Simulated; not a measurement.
# BN3H9F, r2SCAN: a self-consistent calculation at fixed positions

Program: an electronic-structure code (development build), plane waves with its own PAW datasets. The system is an isolated atom, molecule or cluster in a periodic box.

## Input

Lengths are in Å, energies in eV and positions fractional. Keys for the starting density, mixing and convergence are left out.

```yaml
crystal:
  lattice:
    - [11.919808, 0.0, 0.0]
    - [0.0, 11.919808, 0.0]
    - [0.0, 0.0, 11.919808]
  atoms:
    - { symbol: B, position: [0.5, 0.5, 0.5] }
    - { symbol: "N", position: [0.568224605, 0.568224605, 0.568224605] }
    - { symbol: H, position: [0.5534181, 0.5534181, 0.65119494] }
    - { symbol: H, position: [0.65119494, 0.5534181, 0.5534181] }
    - { symbol: H, position: [0.5534181, 0.65119494, 0.5534181] }
    - { symbol: "N", position: [0.568224605, 0.431775395, 0.431775395] }
    - { symbol: H, position: [0.61860266, 0.38139734, 0.47917418] }
    - { symbol: H, position: [0.52082582, 0.38139734, 0.38139734] }
    - { symbol: H, position: [0.61860266, 0.47917418, 0.38139734] }
    - { symbol: "N", position: [0.431775395, 0.568224605, 0.431775395] }
    - { symbol: H, position: [0.38139734, 0.61860266, 0.47917418] }
    - { symbol: H, position: [0.47917418, 0.61860266, 0.38139734] }
    - { symbol: H, position: [0.38139734, 0.52082582, 0.38139734] }
    - { symbol: F, position: [0.438526104, 0.438526104, 0.561473896] }
kpoints:
  mp_grid: { grid: [1, 1, 1], shift: [0.0, 0.0, 0.0] }
magnetization:
  spin_polarized: false
scf:
  occupations: { method: methfessel_paxton, width: 0.0226 }
  lower_state_search: "off"
hamiltonian:
  pseudopotentials: { kind: paw }
  xc: r2scan
basis:
  ecutwfc: 500
```

## Result

- Free energy: -2263.9351 eV per cell, -161.7096 eV per atom (its zero depends on the PAW datasets)
- Energy extrapolated to zero smearing: -2263.9351 eV per cell
- Valence electrons: 34
- k-points at the start of the run: 1
- Spin: not polarised

Electrons near each atom are the smooth valence density's integral over a sphere (radii in Å: B 1.15, N 1.02, H 0.66, F 0.96). The spheres may overlap, only waves up to 11 Å⁻¹ are summed, and the values aren't ionic charges.

| Atom | Electrons |
|---|---|
| B 1 | 6.70 |
| N 2 | 5.80 |
| H 3 | 0.94 |
| H 4 | 0.94 |
| H 5 | 0.94 |
| N 6 | 5.80 |
| H 7 | 0.94 |
| H 8 | 0.94 |
| H 9 | 0.94 |
| N 10 | 5.80 |
| H 11 | 0.94 |
| H 12 | 0.94 |
| H 13 | 0.94 |
| F 14 | 6.98 |

Long-wave Fourier components of the smooth valence density, as its integral over the cell times exp(-iG·r), in electrons:

| h k l | d, Å | Re | Im |
|---|---|---|---|
| 0 0 1 | 11.920 | -29.4 | -0.89 |
| 0 1 0 | 11.920 | -29.4 | 0.84 |
| 1 0 0 | 11.920 | -29.4 | 0.84 |
| 0 1 1 | 8.429 | 25.2 | 0.01 |
| 0 1 -1 | 8.429 | 25.8 | -1.16 |
| 1 0 1 | 8.429 | 25.2 | 0.01 |
| 1 0 -1 | 8.429 | 25.8 | -1.16 |
| 1 1 0 | 8.429 | 25.7 | -1.15 |
| 1 -1 0 | 8.429 | 25.2 | 0.00 |
| 1 1 1 | 6.882 | -22.0 | -1.37 |
| 1 1 -1 | 6.882 | -22.9 | 2.84 |
| 1 -1 1 | 6.882 | -21.9 | 1.44 |
| 1 -1 -1 | 6.882 | -21.9 | -1.44 |
| 0 0 2 | 5.960 | 18.8 | 0.62 |

This state isn't known to be the ground state.
